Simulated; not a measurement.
# Ba3Cd2As4, PBE: a self-consistent calculation at fixed positions

Program: an electronic-structure code (development build), plane waves with its own PAW datasets. The cell matches entry 1562726 of the Crystallography Open Database, at 1.007 times its volume per atom.

## Input

Lengths are in Å, energies in eV and positions fractional. Keys for the starting density, mixing and convergence are left out.

```yaml
crystal:
  lattice:
    - [0.0, 4.617715, 0.0]
    - [8.563258, -2.308858, 0.0]
    - [2.779017, 0.0, -6.771894]
  atoms:
    - { symbol: Ba, position: [0.14204, 0.28408, 0.42266] }
    - { symbol: Ba, position: [0.85796, 0.71592, 0.57734] }
    - { symbol: Ba, position: [0.0, 0.0, 0.0] }
    - { symbol: Cd, position: [0.33048, 0.66096, 0.97133] }
    - { symbol: Cd, position: [0.66952, 0.33904, 0.02867] }
    - { symbol: As, position: [0.20742, 0.41484, 0.80824] }
    - { symbol: As, position: [0.79258, 0.58516, 0.19176] }
    - { symbol: As, position: [0.49436, 0.98872, 0.67463] }
    - { symbol: As, position: [0.50564, 0.01128, 0.32537] }
kpoints:
  mp_grid: { grid: [4, 3, 3], shift: [0.5, 0.5, 0.5] }
magnetization:
  spin_polarized: false
scf:
  occupations: { method: methfessel_paxton, width: 0.0943 }
  lower_state_search: "off"
hamiltonian:
  pseudopotentials: { kind: paw }
  xc: pbe
basis:
  ecutwfc: 420
```

## Result

- Free energy: -53789.9094 eV per cell, -5976.6566 eV per atom (its zero depends on the PAW datasets)
- Energy extrapolated to zero smearing: -53789.9102 eV per cell
- Valence electrons: 130
- k-points at the start of the run: 18
- Spin: not polarised

Electrons near each atom are the smooth valence density's integral over a sphere (radii in Å: Ba 1.40, Cd 1.40, As 1.40). The spheres may overlap, only waves up to 11 Å⁻¹ are summed, and the values aren't ionic charges.

| Atom | Electrons |
|---|---|
| Ba 1 | 7.36 |
| Ba 2 | 7.36 |
| Ba 3 | 7.39 |
| Cd 4 | 18.76 |
| Cd 5 | 18.76 |
| As 6 | 14.05 |
| As 7 | 14.05 |
| As 8 | 14.06 |
| As 9 | 14.06 |

Long-wave Fourier components of the smooth valence density, as its integral over the cell times exp(-iG·r), in electrons:

| h k l | d, Å | Re | Im |
|---|---|---|---|
| 0 1 0 | 7.922 | -11.3 | 0.00 |
| 0 0 1 | 6.772 | 27.3 | 0.00 |
| 0 1 1 | 6.511 | -30.5 | 0.00 |
| 1 0 0 | 4.433 | -20.8 | 0.00 |
| 1 -1 0 | 4.433 | -20.8 | 0.00 |
| 0 1 -1 | 4.390 | -28.0 | 0.00 |
| 0 2 1 | 4.180 | -21.9 | 0.00 |
| 0 2 0 | 3.961 | 16.7 | 0.00 |
| 1 0 1 | 3.904 | 20.7 | 0.00 |
| 1 -1 -1 | 3.904 | 20.7 | 0.00 |
| 0 1 2 | 3.655 | -2.83 | 0.00 |
| 1 0 -1 | 3.541 | -24.6 | 0.00 |
| 1 -1 1 | 3.541 | -24.6 | 0.00 |
| 1 1 0 | 3.476 | -11.7 | 0.00 |

This state isn't known to be the ground state.
